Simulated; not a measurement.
# Cs4S4, PBEsol: a self-consistent calculation at fixed positions

Program: an electronic-structure code (development build), plane waves with its own PAW datasets. The cell is strained, with displaced atoms. It was generated, and needn't be a real material.

## Input

Lengths are in Å, energies in eV and positions fractional. Keys for the starting density, mixing and convergence are left out.

```yaml
crystal:
  lattice:
    - [8.549535, 4.285619, -0.066747]
    - [-0.081323, 8.733884, -0.112788]
    - [-0.005176, -0.056394, 4.271877]
  atoms:
    - { symbol: Cs, position: [0.018099, 0.00286, 0.022952] }
    - { symbol: Cs, position: [0.001254, 0.498997, 0.989094] }
    - { symbol: Cs, position: [0.526369, 0.212988, 0.991073] }
    - { symbol: Cs, position: [0.509826, 0.733823, 0.985729] }
    - { symbol: S, position: [0.239844, 0.133482, 0.54603] }
    - { symbol: S, position: [0.252931, 0.635549, 0.468668] }
    - { symbol: S, position: [0.756138, 0.378822, 0.533167] }
    - { symbol: S, position: [0.768528, 0.863729, 0.529963] }
kpoints:
  mp_grid: { grid: [2, 3, 4], shift: [0.5, 0.0, 0.5] }
magnetization:
  spin_polarized: false
scf:
  occupations: { method: fermi_dirac }
  lower_state_search: "off"
hamiltonian:
  pseudopotentials: { kind: paw }
  xc: pbesol
basis:
  ecutwfc: 420
```

## Result

- Free energy: -25885.7351 eV per cell, -3235.7169 eV per atom (its zero depends on the PAW datasets)
- Energy extrapolated to zero smearing: -25885.4095 eV per cell
- Valence electrons: 60
- k-points at the start of the run: 12
- Spin: not polarised

Electrons near each atom are the smooth valence density's integral over a sphere (radii in Å: Cs 1.40, S 1.32). The spheres may overlap, only waves up to 11 Å⁻¹ are summed, and the values aren't ionic charges.

| Atom | Electrons |
|---|---|
| Cs 1 | 6.68 |
| Cs 2 | 6.68 |
| Cs 3 | 6.67 |
| Cs 4 | 6.68 |
| S 5 | 4.97 |
| S 6 | 4.94 |
| S 7 | 4.97 |
| S 8 | 4.97 |

Long-wave Fourier components of the smooth valence density, as its integral over the cell times exp(-iG·r), in electrons:

| h k l | d, Å | Re | Im |
|---|---|---|---|
| 1 0 0 | 8.589 | 1.22 | 0.78 |
| 0 1 0 | 7.843 | 0.64 | 0.39 |
| 1 1 0 | 7.724 | 0.01 | -1.42 |
| 1 -1 0 | 4.830 | -0.59 | -0.46 |
| 2 1 0 | 4.747 | -1.34 | -1.59 |
| 1 2 0 | 4.365 | 3.60 | 2.55 |
| 2 0 0 | 4.295 | 3.45 | -2.59 |
| 0 0 1 | 4.271 | 4.01 | 2.34 |
| 0 2 0 | 3.921 | -0.66 | -3.05 |
| 2 2 0 | 3.862 | -0.34 | -2.16 |
| 1 0 -1 | 3.828 | 0.57 | 1.18 |
| 1 0 1 | 3.820 | -1.94 | -0.38 |
| 0 1 -1 | 3.786 | -0.38 | -0.50 |
| 1 1 -1 | 3.777 | -1.74 | 1.82 |

This state isn't known to be the ground state.
